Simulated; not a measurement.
# Au4Be4, r2SCAN: a self-consistent calculation at fixed positions

Program: an electronic-structure code (development build), plane waves with its own PAW datasets. The cell is disordered. It was generated, and needn't be a real material.

## Input

Lengths are in Å, energies in eV and positions fractional. Keys for the starting density, mixing and convergence are left out.

```yaml
crystal:
  lattice:
    - [3.804463, -1.078998, -1.06476]
    - [0.913145, 4.563545, -0.761507]
    - [0.342682, -1.427064, 6.25784]
  atoms:
    - { symbol: Au, position: [0.455787, 0.883976, 0.679516] }
    - { symbol: Au, position: [0.879131, 0.024104, 0.066547] }
    - { symbol: Au, position: [0.577943, 0.473043, 0.299645] }
    - { symbol: Au, position: [0.159138, 0.249407, 0.494412] }
    - { symbol: Be, position: [0.617159, 0.001256, 0.369677] }
    - { symbol: Be, position: [0.337973, 0.712469, 0.044216] }
    - { symbol: Be, position: [0.611956, 0.414516, 0.80944] }
    - { symbol: Be, position: [0.966574, 0.674429, 0.731102] }
kpoints:
  mp_grid: { grid: [5, 4, 3], shift: [0.5, 0.5, 0.0] }
magnetization:
  spin_polarized: false
scf:
  occupations: { method: fermi_dirac, width: 0.1107 }
  lower_state_search: "off"
hamiltonian:
  pseudopotentials: { kind: paw }
  xc: r2scan
basis:
  ecutwfc: 500
```

## Result

- Free energy: -53024.9378 eV per cell, -6628.1172 eV per atom (its zero depends on the PAW datasets)
- Energy extrapolated to zero smearing: -53024.8870 eV per cell
- Valence electrons: 84
- k-points at the start of the run: 30
- Spin: not polarised

Electrons near each atom are the smooth valence density's integral over a sphere (radii in Å: Au 1.40, Be 1.31). The spheres may overlap, only waves up to 11 Å⁻¹ are summed, and the values aren't ionic charges.

| Atom | Electrons |
|---|---|
| Au 1 | 18.15 |
| Au 2 | 18.12 |
| Au 3 | 18.09 |
| Au 4 | 18.19 |
| Be 5 | 2.35 |
| Be 6 | 1.91 |
| Be 7 | 1.87 |
| Be 8 | 2.35 |

Long-wave Fourier components of the smooth valence density, as its integral over the cell times exp(-iG·r), in electrons:

| h k l | d, Å | Re | Im |
|---|---|---|---|
| 0 0 1 | 5.907 | -12.9 | -6.83 |
| 0 1 -1 | 4.378 | 24.9 | -5.91 |
| 0 1 0 | 4.378 | 10.6 | -8.24 |
| 1 0 0 | 4.035 | -9.31 | 1.27 |
| 1 0 -1 | 3.629 | -1.79 | 22.4 |
| 1 -1 0 | 3.114 | 15.5 | 13.6 |
| 1 0 1 | 3.097 | 20.5 | 13.2 |
| 0 1 -2 | 3.022 | 4.99 | 5.68 |
| 0 1 1 | 3.022 | -0.33 | 21.0 |
| 1 1 -1 | 3.015 | 11.1 | 37.0 |
| 0 0 2 | 2.953 | 2.00 | -9.43 |
| 1 -1 1 | 2.920 | -7.54 | -18.6 |
| 1 1 0 | 2.838 | 4.55 | -12.1 |
| 1 -1 -1 | 2.615 | 4.42 | 20.4 |

This state isn't known to be the ground state.
